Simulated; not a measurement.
# Ca2H2Cl2, a composed functional: a self-consistent calculation at fixed positions

Program: an electronic-structure code (development build), plane waves with its own PAW datasets. The cell is a known structure type with other elements put in, at an estimated volume, with no exact symmetry. It was generated, and needn't be a real material.

## Input

Lengths are in Å, energies in eV and positions fractional. Keys for the starting density, mixing and convergence are left out.

```yaml
crystal:
  lattice:
    - [3.95769061, 0.00117186, -0.02023102]
    - [0.00117186, 3.9056404, -0.01394706]
    - [-0.03604355, -0.02484768, 7.037031]
  atoms:
    - { symbol: Ca, position: [0.007146, 0.575625, 0.163151] }
    - { symbol: Ca, position: [0.512411, 0.075669, 0.855215] }
    - { symbol: H, position: [0.013939, 0.048545, 0.044984] }
    - { symbol: H, position: [0.520444, 0.512078, 0.042198] }
    - { symbol: Cl, position: [0.029603, 0.568283, 0.6858] }
    - { symbol: Cl, position: [0.483628, 0.941078, 0.344659] }
kpoints:
  mp_grid: { grid: [5, 5, 3], shift: [0.5, 0.0, 0.0] }
magnetization:
  spin_polarized: false
scf:
  occupations: { method: fermi_dirac }
  lower_state_search: "off"
hamiltonian:
  pseudopotentials: { kind: paw }
  xc:
    exchange: { pbe: { weight: 1.0, kappa: 0.521, mu: 0.1471 } }
    correlation: pbe
basis:
  ecutwfc: 420
```

## Result

- Free energy: -5752.9156 eV per cell, -958.8193 eV per atom (its zero depends on the PAW datasets)
- Energy extrapolated to zero smearing: -5752.9156 eV per cell
- Valence electrons: 36
- k-points at the start of the run: 38
- Spin: not polarised

Electrons near each atom are the smooth valence density's integral over a sphere (radii in Å: Ca 1.40, H 0.66, Cl 1.28). The spheres may overlap, only waves up to 11 Å⁻¹ are summed, and the values aren't ionic charges.

| Atom | Electrons |
|---|---|
| Ca 1 | 8.54 |
| Ca 2 | 8.39 |
| H 3 | 0.68 |
| H 4 | 0.68 |
| Cl 5 | 6.18 |
| Cl 6 | 6.21 |

Long-wave Fourier components of the smooth valence density, as its integral over the cell times exp(-iG·r), in electrons:

| h k l | d, Å | Re | Im |
|---|---|---|---|
| 0 0 1 | 7.037 | 5.78 | -0.60 |
| 1 0 0 | 3.958 | -0.04 | -1.13 |
| 0 1 0 | 3.906 | 0.05 | 3.51 |
| 0 0 2 | 3.518 | -7.44 | 0.50 |
| 1 0 -1 | 3.465 | 0.43 | 3.65 |
| 1 0 1 | 3.434 | -0.08 | -2.17 |
| 0 1 -1 | 3.425 | -4.54 | -4.28 |
| 0 1 1 | 3.405 | 4.03 | 0.31 |
| 1 1 0 | 2.781 | -12.8 | 5.29 |
| 1 -1 0 | 2.779 | -14.1 | -4.01 |
| 1 0 -2 | 2.643 | -1.32 | 14.6 |
| 0 1 -2 | 2.623 | -2.33 | -14.4 |
| 1 0 2 | 2.616 | -2.62 | -13.3 |
| 0 1 2 | 2.605 | 5.68 | 10.5 |

This state isn't known to be the ground state.
